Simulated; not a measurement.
# CoCr, PBE: a self-consistent calculation at fixed positions

Program: an electronic-structure code (development build), plane waves with its own PAW datasets. The cell is a known structure type with other elements put in, at an estimated volume. It was generated, and needn't be a real material.

## Input

Lengths are in Å, energies in eV and positions fractional. Keys for the starting density, mixing and convergence are left out.

```yaml
crystal:
  lattice:
    - [2.52490745, 0.0, 0.0]
    - [0.0, 2.52490745, 0.0]
    - [0.0, 0.0, 3.57075836]
  atoms:
    - { symbol: Co, position: [0.0, 0.0, 0.0], spin: 2.95, spin_axis: [0.7547, -0.01234, 0.65596] }
    - { symbol: Cr, position: [0.5, 0.5, 0.5], spin: 2.95, spin_axis: [0.35121, 0.92976, 0.11047] }
kpoints:
  mp_grid: { grid: [7, 7, 5], shift: [0.5, 0.5, 0.0] }
magnetization:
  noncollinear: true
  spin_orbit: false
scf:
  occupations: { method: fermi_dirac }
hamiltonian:
  pseudopotentials: { kind: paw }
  xc: pbe
basis:
  ecutwfc: 420
```

## Result

The moments were held by a constraint that the input above leaves out: spin_locking {"lock_directions": true}.

- Free energy: -8503.8107 eV per cell, -4251.9054 eV per atom (its zero depends on the PAW datasets)
- Energy extrapolated to zero smearing: -8503.7728 eV per cell
- Valence electrons: 31
- k-points at the start of the run: 30
- Spin: spinor wavefunctions, with every site's spin moment under 0.01 μB

Electrons near each atom are the smooth valence density's integral over a sphere (radii in Å: Co 1.39, Cr 1.40). The spheres may overlap, only waves up to 11 Å⁻¹ are summed, and the values aren't ionic charges.

| Atom | Electrons |
|---|---|
| Co 1 | 17.12 |
| Cr 2 | 13.83 |

Long-wave Fourier components of the smooth valence density, as the integral over the cell of the density times exp(-iG·r), in electrons:

| h k l | d, Å | Re | Im |
|---|---|---|---|
| 0 0 1 | 3.571 | 3.23 | 0.00 |
| 0 1 0 | 2.525 | 3.18 | 0.00 |
| 1 0 0 | 2.525 | 3.18 | 0.00 |
| 0 1 1 | 2.062 | 16.5 | 0.00 |
| 0 1 -1 | 2.062 | 16.5 | 0.00 |
| 1 0 1 | 2.062 | 16.5 | 0.00 |
| 1 0 -1 | 2.062 | 16.5 | 0.00 |
| 0 0 2 | 1.785 | 14.3 | 0.00 |
| 1 1 0 | 1.785 | 14.2 | 0.00 |
| 1 -1 0 | 1.785 | 14.2 | 0.00 |
| 1 1 1 | 1.597 | 2.71 | 0.00 |
| 1 1 -1 | 1.597 | 2.71 | 0.00 |
| 1 -1 1 | 1.597 | 2.71 | 0.00 |
| 1 -1 -1 | 1.597 | 2.71 | 0.00 |
